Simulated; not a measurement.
# F12Si2Ba2, a composed functional: a self-consistent calculation at fixed positions

Program: an electronic-structure code (development build), plane waves with its own PAW datasets. The cell is a slab in vacuum. It was generated, and needn't be a real material.

## Input

Lengths are in Å, energies in eV and positions fractional. Keys for the starting density, mixing and convergence are left out.

```yaml
crystal:
  lattice:
    - [4.852114, 0.0, 0.0]
    - [-0.559683, 4.731668, 0.0]
    - [0.0, 0.0, 17.737649]
  atoms:
    - { symbol: F, position: [0.202463, 0.207107, 0.077886] }
    - { symbol: F, position: [0.06216, 0.007944, 0.345572] }
    - { symbol: F, position: [0.816933, 0.11611, 0.163765] }
    - { symbol: F, position: [0.682321, 0.953397, 0.4278] }
    - { symbol: F, position: [0.148272, 0.81032, 0.162289] }
    - { symbol: F, position: [0.992694, 0.621734, 0.432084] }
    - { symbol: F, position: [0.671631, 0.675415, 0.121433] }
    - { symbol: F, position: [0.541776, 0.503618, 0.380224] }
    - { symbol: F, position: [0.732426, 0.065049, 0.035126] }
    - { symbol: F, position: [0.589008, 0.873224, 0.299954] }
    - { symbol: F, position: [0.051043, 0.730476, 0.036735] }
    - { symbol: F, position: [0.89898, 0.520442, 0.29815] }
    - { symbol: Si, position: [0.96486, 0.939005, 0.100725] }
    - { symbol: Si, position: [0.794825, 0.751821, 0.363008] }
    - { symbol: Ba, position: [0.366174, 0.359008, 0.230866] }
    - { symbol: Ba, position: [0.236946, 0.162482, 0.498424] }
kpoints:
  mp_grid: { grid: [4, 4, 1], shift: [0.0, 0.0, 0.0] }
magnetization:
  spin_polarized: false
scf:
  occupations: { method: fermi_dirac, width: 0.0305 }
  lower_state_search: "off"
hamiltonian:
  pseudopotentials: { kind: paw }
  xc: { exchange: rpbe, correlation: lda }
basis:
  ecutwfc: 420
```

## Result

- Free energy: -23205.6544 eV per cell, -1450.3534 eV per atom (its zero depends on the PAW datasets)
- Energy extrapolated to zero smearing: -23205.6341 eV per cell
- Valence electrons: 112
- k-points at the start of the run: 10
- Spin: not polarised

Electrons near each atom are the smooth valence density's integral over a sphere (radii in Å: F 0.96, Si 1.40, Ba 1.40). The spheres may overlap, only waves up to 11 Å⁻¹ are summed, and the values aren't ionic charges.

| Atom | Electrons |
|---|---|
| F 1 | 6.79 |
| F 2 | 6.83 |
| F 3 | 6.88 |
| F 4 | 6.87 |
| F 5 | 6.90 |
| F 6 | 6.83 |
| F 7 | 6.75 |
| F 8 | 6.88 |
| F 9 | 6.66 |
| F 10 | 6.86 |
| F 11 | 6.80 |
| F 12 | 6.84 |
| Si 13 | 8.77 |
| Si 14 | 8.52 |
| Ba 15 | 7.31 |
| Ba 16 | 7.25 |

Long-wave Fourier components of the smooth valence density, as the integral over the cell of the density times exp(-iG·r), in electrons:

| h k l | d, Å | Re | Im |
|---|---|---|---|
| 0 0 1 | 17.738 | -1.21 | -67.6 |
| 0 0 2 | 8.869 | 6.47 | -0.56 |
| 0 0 3 | 5.912 | 3.36 | -29.8 |
| 1 0 0 | 4.819 | 12.9 | 9.14 |
| 0 1 0 | 4.732 | 11.7 | 9.66 |
| 1 0 1 | 4.650 | 14.5 | -4.89 |
| 1 0 -1 | 4.650 | -2.39 | 5.14 |
| 0 1 1 | 4.572 | 14.4 | -3.54 |
| 0 1 -1 | 4.572 | -2.00 | 2.97 |
| 0 0 4 | 4.434 | -9.83 | -7.61 |
| 1 0 2 | 4.234 | -0.09 | -7.27 |
| 1 0 -2 | 4.234 | 14.6 | 2.64 |
| 0 1 2 | 4.175 | 2.44 | -8.64 |
| 0 1 -2 | 4.175 | 13.9 | 6.27 |

This state isn't known to be the ground state.
